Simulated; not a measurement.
# Si4Be2, a composed functional: a self-consistent calculation at fixed positions

Program: an electronic-structure code (development build), plane waves with its own PAW datasets. The cell is a known structure type with other elements put in, at an estimated volume. It was generated, and needn't be a real material.

## Input

Lengths are in Å, energies in eV and positions fractional. Keys for the starting density, mixing and convergence are left out.

```yaml
crystal:
  lattice:
    - [0.0, 3.550814, 0.0]
    - [3.550814, 0.0, 0.0]
    - [1.775407, 1.775407, -5.850967]
  atoms:
    - { symbol: Si, position: [0.4167, 0.4167, 0.1666] }
    - { symbol: Si, position: [0.1667, 0.6667, 0.6666] }
    - { symbol: Si, position: [0.3333, 0.8333, 0.3334] }
    - { symbol: Si, position: [0.5833, 0.5833, 0.8334] }
    - { symbol: Be, position: [0.0, 0.0, 0.0] }
    - { symbol: Be, position: [0.75, 0.25, 0.5] }
kpoints:
  mp_grid: { grid: [4, 4, 2], shift: [0, 0, 0] }
magnetization:
  spin_polarized: false
scf:
  occupations: { method: fermi_dirac }
hamiltonian:
  pseudopotentials: { kind: paw }
  xc:
    exchange: pbe
    correlation: pbe
    exx: { coeff: 0.329, omega: 0.279 }
basis:
  ecutwfc: 420
```

## Result

The hybrid ran on the mesh above. Its free energy and density were then corrected to a 5×5×3 mesh, by adding the change that a PBE run showed between the two meshes.

- Free energy: -2721.9817 eV per cell, -453.6636 eV per atom (its zero depends on the PAW datasets)
- Valence electrons: 20
- k-points at the start of the run: 14
- Spin: not polarised

Electrons near each atom are the smooth valence density's integral over a sphere (radii in Å: Si 1.40, Be 1.31). The spheres may overlap, only waves up to 11 Å⁻¹ are summed, and the values aren't ionic charges.

| Atom | Electrons |
|---|---|
| Si 1 | 4.50 |
| Si 2 | 4.50 |
| Si 3 | 4.50 |
| Si 4 | 4.50 |
| Be 5 | 1.69 |
| Be 6 | 1.69 |

Long-wave Fourier components of the smooth valence density, as its integral over the cell times exp(-iG·r), in electrons:

| h k l | d, Å | Re | Im |
|---|---|---|---|
| 0 1 0 | 3.398 | -1.97 | 1.97 |
| 0 1 1 | 3.398 | -1.96 | -1.96 |
| 1 0 0 | 3.398 | -1.97 | -1.97 |
| 1 0 1 | 3.398 | -1.96 | 1.96 |
| 0 0 2 | 2.925 | -1.17 | 0.00 |
| 0 1 2 | 2.626 | 0.30 | -0.30 |
| 0 1 -1 | 2.626 | 0.30 | 0.30 |
| 1 0 2 | 2.626 | 0.30 | 0.30 |
| 1 0 -1 | 2.626 | 0.30 | -0.30 |
| 1 1 0 | 2.307 | 1.08 | 0.00 |
| 1 1 2 | 2.307 | 1.08 | 0.00 |
| 1 -1 1 | 2.307 | 1.07 | 0.00 |
| 1 -1 -1 | 2.307 | 1.07 | 0.00 |
| 0 1 3 | 1.954 | -0.09 | -0.09 |

This state isn't known to be the ground state.
